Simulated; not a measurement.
# Ba2WO6Fe, PBE: a self-consistent calculation at fixed positions

Program: an electronic-structure code (development build), plane waves with its own PAW datasets. The cell is a slab in vacuum. It was generated, and needn't be a real material.

## Input

Lengths are in Å, energies in eV and positions fractional. Keys for the starting density, mixing and convergence are left out.

```yaml
crystal:
  lattice:
    - [5.938137, 0.0, 0.0]
    - [3.219124, 5.06304, 0.0]
    - [0.0, 0.0, 14.377522]
  atoms:
    - { symbol: Ba, position: [0.474194, 0.423869, 0.212199], spin: 0.0 }
    - { symbol: Ba, position: [0.801323, 0.787322, 0.041719], spin: 0.0 }
    - { symbol: W, position: [0.12848, 0.117661, 0.125783], spin: 1.0 }
    - { symbol: O, position: [0.288403, 0.275965, 0.048893], spin: 0.0 }
    - { symbol: O, position: [0.991492, 0.402422, 0.202418], spin: 0.0 }
    - { symbol: O, position: [0.983148, 0.958376, 0.202065], spin: 0.0 }
    - { symbol: O, position: [0.274088, 0.812964, 0.048719], spin: 0.0 }
    - { symbol: O, position: [0.447765, 0.953121, 0.206387], spin: 0.0 }
    - { symbol: O, position: [0.824483, 0.270185, 0.046614], spin: 0.0 }
    - { symbol: Fe, position: [0.809267, 0.758885, 0.296133], spin: -4.0 }
kpoints:
  mp_grid: { grid: [4, 4, 1], shift: [0.0, 0.5, 0.0] }
magnetization:
  spin_polarized: true
scf:
  occupations: { method: cold, width: 0.1198 }
hamiltonian:
  pseudopotentials: { kind: paw }
  xc: pbe
basis:
  ecutwfc: 420
```

## Result

- Free energy: -30171.3714 eV per cell, -3017.1371 eV per atom (its zero depends on the PAW datasets)
- Energy extrapolated to zero smearing: -30171.3807 eV per cell
- Valence electrons: 86
- k-points at the start of the run: 8
- Spin: collinear
- Total spin moment of the cell: about -4.1 μB

Electrons near each atom are the smooth valence density's integral over a sphere (radii in Å: Ba 1.40, W 1.40, O 0.95, Fe 1.40). The spheres may overlap, only waves up to 11 Å⁻¹ are summed, and the values aren't ionic charges. The spin moments are the program's own, from other spheres that don't overlap.

| Atom | Electrons | Spin moment, μB |
|---|---|---|
| Ba 1 | 7.33 | 0.00 |
| Ba 2 | 7.31 | 0.00 |
| W 3 | 13.59 | 0.01 |
| O 4 | 5.59 | -0.04 |
| O 5 | 5.74 | -0.06 |
| O 6 | 5.66 | -0.06 |
| O 7 | 5.63 | -0.07 |
| O 8 | 5.63 | -0.14 |
| O 9 | 5.63 | -0.06 |
| Fe 10 | 14.83 | -3.19 |

Long-wave Fourier components of the smooth valence density, as its integral over the cell times exp(-iG·r), in electrons:

| h k l | d, Å | Re | Im |
|---|---|---|---|
| 0 0 1 | 14.377 | 38.8 | -58.6 |
| 0 0 2 | 7.189 | -12.8 | -31.3 |
| 1 1 0 | 5.231 | -12.1 | -6.16 |
| 0 1 0 | 5.063 | 11.1 | 3.81 |
| 1 0 0 | 5.011 | 14.1 | 3.28 |
| 1 1 1 | 4.916 | -0.01 | 0.93 |
| 1 1 -1 | 4.916 | 5.96 | -20.3 |
| 0 0 3 | 4.793 | 0.98 | -0.36 |
| 0 1 1 | 4.776 | 12.4 | -16.6 |
| 0 1 -1 | 4.776 | 2.08 | -2.09 |
| 1 0 1 | 4.732 | 10.8 | -19.2 |
| 1 0 -1 | 4.732 | 1.25 | 0.61 |
| 1 1 2 | 4.230 | -5.28 | -10.9 |
| 1 1 -2 | 4.230 | 22.2 | 2.71 |

This state isn't known to be the ground state.
